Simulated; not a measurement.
# Ir2CSi2Ag, PBE: a self-consistent calculation at fixed positions

Program: an electronic-structure code (development build), plane waves with its own PAW datasets. The cell is a known structure type with other elements put in, then strained and with its atoms displaced. It was generated, and needn't be a real material.

## Input

Lengths are in Å, energies in eV and positions fractional. Keys for the starting density, mixing and convergence are left out.

```yaml
crystal:
  lattice:
    - [-0.040719, 4.001985, -0.025657]
    - [3.967201, -0.040719, 0.008485]
    - [1.951825, 2.015153, -5.367806]
  atoms:
    - { symbol: Ir, position: [0.762562, 0.242708, 0.49545], spin: 1, spin_axis: [-0.0995, 0.99183, -0.07984] }
    - { symbol: Ir, position: [0.261315, 0.710879, 0.504765], spin: 1, spin_axis: [0.55333, -0.61184, 0.56522] }
    - { symbol: C, position: [0.028841, 0.993978, 0.99575] }
    - { symbol: Si, position: [0.169028, 0.136485, 0.721594] }
    - { symbol: Si, position: [0.840136, 0.866096, 0.300691] }
    - { symbol: Ag, position: [0.506599, 0.525298, 0.008928] }
kpoints:
  mp_grid: { grid: [5, 5, 4], shift: [0.0, 0.5, 0.5] }
magnetization:
  noncollinear: true
  spin_orbit: false
scf:
  occupations: { method: fermi_dirac }
hamiltonian:
  pseudopotentials: { kind: paw }
  xc: pbe
basis:
  ecutwfc: 420
```

## Result

- Free energy: -32979.8556 eV per cell, -5496.6426 eV per atom (its zero depends on the PAW datasets)
- Energy extrapolated to zero smearing: -32979.8119 eV per cell
- Valence electrons: 65
- k-points at the start of the run: 50
- Spin: spinor wavefunctions, with every site's spin moment under 0.01 μB

Electrons near each atom are the smooth valence density's integral over a sphere (radii in Å: Ir 1.40, C 1.06, Si 1.40, Ag 1.40). The spheres may overlap, only waves up to 11 Å⁻¹ are summed, and the values aren't ionic charges.

| Atom | Electrons |
|---|---|
| Ir 1 | 16.54 |
| Ir 2 | 16.53 |
| C 3 | 4.35 |
| Si 4 | 5.54 |
| Si 5 | 5.37 |
| Ag 6 | 17.81 |

Long-wave Fourier components of the smooth valence density, as its integral over the cell times exp(-iG·r), in electrons:

| h k l | d, Å | Re | Im |
|---|---|---|---|
| 0 0 1 | 5.359 | -9.79 | -0.72 |
| 1 0 1 | 3.764 | -8.27 | 0.65 |
| 1 0 0 | 3.733 | -9.60 | -0.01 |
| 0 1 0 | 3.725 | -11.3 | 2.02 |
| 0 1 1 | 3.715 | -7.44 | 3.36 |
| 1 -1 0 | 2.846 | -2.18 | 5.08 |
| 1 1 1 | 2.789 | -2.83 | -4.85 |
| 1 0 2 | 2.682 | -11.6 | 1.84 |
| 0 0 2 | 2.679 | 29.9 | -0.94 |
| 0 1 -1 | 2.660 | -8.37 | 1.42 |
| 0 1 2 | 2.649 | -11.0 | 3.42 |
| 1 0 -1 | 2.648 | -11.3 | -0.67 |
| 1 -1 1 | 2.526 | 28.7 | -3.30 |
| 1 -1 -1 | 2.501 | 27.9 | -2.23 |

This state isn't known to be the ground state.
